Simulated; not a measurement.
# HfSn3, PBE with spin-orbit coupling: a self-consistent calculation at fixed positions

Program: an electronic-structure code (development build), plane waves with its own PAW datasets. The cell is a known structure type with other elements put in, then strained and with its atoms displaced. It was generated, and needn't be a real material.

## Input

Lengths are in Å, energies in eV and positions fractional. Keys for the starting density, mixing and convergence are left out.

```yaml
crystal:
  lattice:
    - [4.4536, 0.005109, -0.006594]
    - [0.005109, 4.446727, 0.001694]
    - [-0.006594, 0.001694, 4.452755]
  atoms:
    - { symbol: Hf, position: [0.008041, 0.038718, 0.973423] }
    - { symbol: Sn, position: [0.983851, 0.521887, 0.462652] }
    - { symbol: Sn, position: [0.498675, 0.033747, 0.497256] }
    - { symbol: Sn, position: [0.540747, 0.606444, 0.034844] }
kpoints:
  mp_grid: { grid: [4, 4, 4], shift: [0.5, 0.5, 0.0] }
magnetization:
  noncollinear: true
  spin_orbit: true
scf:
  occupations: { method: fermi_dirac }
hamiltonian:
  pseudopotentials: { kind: paw_fr }
  xc: pbe
basis:
  ecutwfc: 420
```

## Result

- Free energy: -33818.0969 eV per cell, -8454.5242 eV per atom (its zero depends on the PAW datasets)
- Energy extrapolated to zero smearing: -33818.0616 eV per cell
- Valence electrons: 68
- k-points at the start of the run: 32
- Spin: spinor wavefunctions, with every site's spin moment under 0.01 μB

Electrons near each atom are the smooth valence density's integral over a sphere (radii in Å: Hf 1.40, Sn 1.40). The spheres may overlap, only waves up to 11 Å⁻¹ are summed, and the values aren't ionic charges.

| Atom | Electrons |
|---|---|
| Hf 1 | 23.94 |
| Sn 2 | 12.40 |
| Sn 3 | 12.39 |
| Sn 4 | 12.46 |

Long-wave Fourier components of the smooth valence density, as its integral over the cell times exp(-iG·r), in electrons:

| h k l | d, Å | Re | Im |
|---|---|---|---|
| 1 0 0 | 4.454 | 10.8 | 2.61 |
| 0 0 1 | 4.453 | 10.3 | -1.42 |
| 0 1 0 | 4.447 | 12.1 | 0.72 |
| 1 0 -1 | 3.154 | 9.01 | -2.47 |
| 1 1 0 | 3.150 | 5.39 | -9.89 |
| 0 1 1 | 3.148 | 12.6 | 7.74 |
| 0 1 -1 | 3.145 | 8.36 | -4.56 |
| 1 0 1 | 3.144 | 10.6 | 3.39 |
| 1 -1 0 | 3.143 | 8.76 | 2.95 |
| 1 1 -1 | 2.574 | 32.9 | -14.8 |
| 1 -1 -1 | 2.571 | 35.1 | 6.00 |
| 1 1 1 | 2.570 | 32.0 | -8.23 |
| 1 -1 1 | 2.565 | 34.4 | 11.6 |
| 2 0 0 | 2.227 | 30.5 | -2.97 |

This state isn't known to be the ground state.
